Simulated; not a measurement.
# Ga6CsBr, PBE: a self-consistent calculation at fixed positions

Program: an electronic-structure code (development build), plane waves with its own PAW datasets. The cell is a known structure type with other elements put in, at an estimated volume. It was generated, and needn't be a real material.

## Input

Lengths are in Å, energies in eV and positions fractional. Keys for the starting density, mixing and convergence are left out.

```yaml
crystal:
  lattice:
    - [5.788635, 0.0, 0.0]
    - [-0.655388, 5.751414, 0.0]
    - [-0.655388, -0.734316, 5.704347]
  atoms:
    - { symbol: Ga, position: [0.0778, 0.8089, 0.7042] }
    - { symbol: Ga, position: [0.7042, 0.0778, 0.8089] }
    - { symbol: Ga, position: [0.8089, 0.7042, 0.0778] }
    - { symbol: Ga, position: [0.9222, 0.1911, 0.2958] }
    - { symbol: Ga, position: [0.2958, 0.9222, 0.1911] }
    - { symbol: Ga, position: [0.1911, 0.2958, 0.9222] }
    - { symbol: Cs, position: [0.5, 0.5, 0.5] }
    - { symbol: Br, position: [0.0, 0.0, 0.0] }
kpoints:
  mp_grid: { grid: [3, 3, 3], shift: [0.5, 0.5, 0.5] }
magnetization:
  spin_polarized: false
scf:
  occupations: { method: fermi_dirac }
  lower_state_search: "off"
hamiltonian:
  pseudopotentials: { kind: paw }
  xc: pbe
basis:
  ecutwfc: 420
```

## Result

- Free energy: -31137.6146 eV per cell, -3892.2018 eV per atom (its zero depends on the PAW datasets)
- Energy extrapolated to zero smearing: -31137.6023 eV per cell
- Valence electrons: 94
- k-points at the start of the run: 6
- Spin: not polarised

Electrons near each atom are the smooth valence density's integral over a sphere (radii in Å: Ga 1.40, Cs 1.40, Br 1.40). The spheres may overlap, only waves up to 11 Å⁻¹ are summed, and the values aren't ionic charges.

| Atom | Electrons |
|---|---|
| Ga 1 | 12.31 |
| Ga 2 | 12.31 |
| Ga 3 | 12.31 |
| Ga 4 | 12.31 |
| Ga 5 | 12.31 |
| Ga 6 | 12.31 |
| Cs 7 | 6.71 |
| Br 8 | 8.22 |

Long-wave Fourier components of the smooth valence density, as its integral over the cell times exp(-iG·r), in electrons:

| h k l | d, Å | Re | Im |
|---|---|---|---|
| 0 1 0 | 5.704 | 21.1 | 0.00 |
| 1 0 0 | 5.704 | 21.1 | 0.00 |
| 0 0 1 | 5.704 | 21.1 | 0.00 |
| 1 0 -1 | 4.319 | 8.83 | 0.00 |
| 0 1 -1 | 4.319 | 8.83 | 0.00 |
| 1 -1 0 | 4.319 | 8.83 | 0.00 |
| 1 1 0 | 3.798 | 7.38 | 0.00 |
| 0 1 1 | 3.798 | 7.38 | 0.00 |
| 1 0 1 | 3.798 | 7.38 | 0.00 |
| 1 1 -1 | 3.443 | 8.93 | 0.00 |
| 1 -1 -1 | 3.443 | 8.93 | 0.00 |
| 1 -1 1 | 3.443 | 8.93 | 0.00 |
| 1 1 1 | 2.939 | -45.5 | 0.00 |
| 0 2 0 | 2.852 | -12.8 | 0.00 |

This state isn't known to be the ground state.
